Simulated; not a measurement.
# Fe2TiO6, a composed functional +U: a self-consistent calculation at fixed positions

Program: an electronic-structure code (development build), plane waves with its own PAW datasets. The cell is a crystal's, with a point defect. It was generated, and needn't be a real material.

## Input

Lengths are in Å, energies in eV and positions fractional. Keys for the starting density, mixing and convergence are left out.

```yaml
crystal:
  lattice:
    - [2.497532, 4.370675, 0.003288]
    - [-2.438347, 4.336504, -0.006679]
    - [-0.010539, -2.904195, 4.793462]
  atoms:
    - { symbol: Fe, position: [0.400605, 0.357087, 0.060987] }
    - { symbol: Fe, position: [0.639776, 0.656636, 0.929647] }
    - { symbol: Ti, position: [0.843946, 0.863866, 0.561643] }
    - { symbol: O, position: [0.561483, 0.962906, 0.738714] }
    - { symbol: O, position: [0.211193, 0.586757, 0.752103] }
    - { symbol: O, position: [0.964843, 0.241175, 0.752538] }
    - { symbol: O, position: [0.424799, 0.075097, 0.238994] }
    - { symbol: O, position: [0.792906, 0.483613, 0.303944] }
    - { symbol: O, position: [0.075108, 0.776249, 0.278439] }
kpoints:
  mp_grid: { grid: [4, 5, 4], shift: [0.0, 0.5, 0.5] }
magnetization:
  spin_polarized: false
scf:
  occupations: { method: fermi_dirac, width: 0.0178 }
  lower_state_search: "off"
hamiltonian:
  pseudopotentials: { kind: paw }
  xc: { exchange: { slater: 0.86, pbe: 0.14 }, correlation: lyp }
  hubbard:
    projectors: all-electron-ortho-atomic
    sites:
      - { species: Fe, l: d, u: 5.06, j: 0.79 }
      - { species: Ti, l: d, u: 6.49, j: 0.83 }
total_charge: -1
basis:
  ecutwfc: 420
```

## Result

- Free energy: -14528.6320 eV per cell, -1614.2924 eV per atom (its zero depends on the PAW datasets)
- Energy extrapolated to zero smearing: -14528.6252 eV per cell
- Valence electrons: 81
- k-points at the start of the run: 40
- Spin: not polarised

Electrons near each atom are the smooth valence density's integral over a sphere (radii in Å: Fe 1.40, Ti 1.40, O 0.95). The spheres may overlap, only waves up to 11 Å⁻¹ are summed, and the values aren't ionic charges.

| Atom | Electrons |
|---|---|
| Fe 1 | 15.77 |
| Fe 2 | 15.70 |
| Ti 3 | 12.20 |
| O 4 | 5.67 |
| O 5 | 5.63 |
| O 6 | 5.57 |
| O 7 | 5.49 |
| O 8 | 5.58 |
| O 9 | 5.46 |

Eigenvalues of the Hubbard occupation matrices (for one spin):

- Fe 1 3d: 0.27 0.32 0.71 0.95 0.96
- Fe 2 3d: 0.27 0.30 0.73 0.96 0.98
- Ti 3 3d: 0.15 0.16 0.17 0.30 0.31

Long-wave Fourier components of the smooth valence density, as its integral over the cell times exp(-iG·r), in electrons:

| h k l | d, Å | Re | Im |
|---|---|---|---|
| 0 0 1 | 4.792 | 13.7 | 4.59 |
| 1 1 -1 | 4.167 | -6.44 | -4.14 |
| 1 0 0 | 4.140 | -11.1 | 7.91 |
| 0 1 0 | 4.088 | -8.34 | 8.10 |
| 1 1 0 | 3.722 | -10.0 | 8.16 |
| 1 0 -1 | 3.697 | -14.3 | -8.15 |
| 0 1 -1 | 3.676 | -9.79 | -8.52 |
| 1 1 -2 | 2.773 | -20.3 | 5.09 |
| 1 0 1 | 2.767 | -25.1 | -2.74 |
| 0 1 1 | 2.744 | -20.4 | -3.22 |
| 2 1 -1 | 2.517 | 15.4 | -4.41 |
| 1 2 -1 | 2.487 | 13.8 | -2.23 |
| 1 -1 0 | 2.468 | 14.4 | -2.39 |
| 1 1 1 | 2.398 | 3.67 | -5.39 |

This state isn't known to be the ground state.
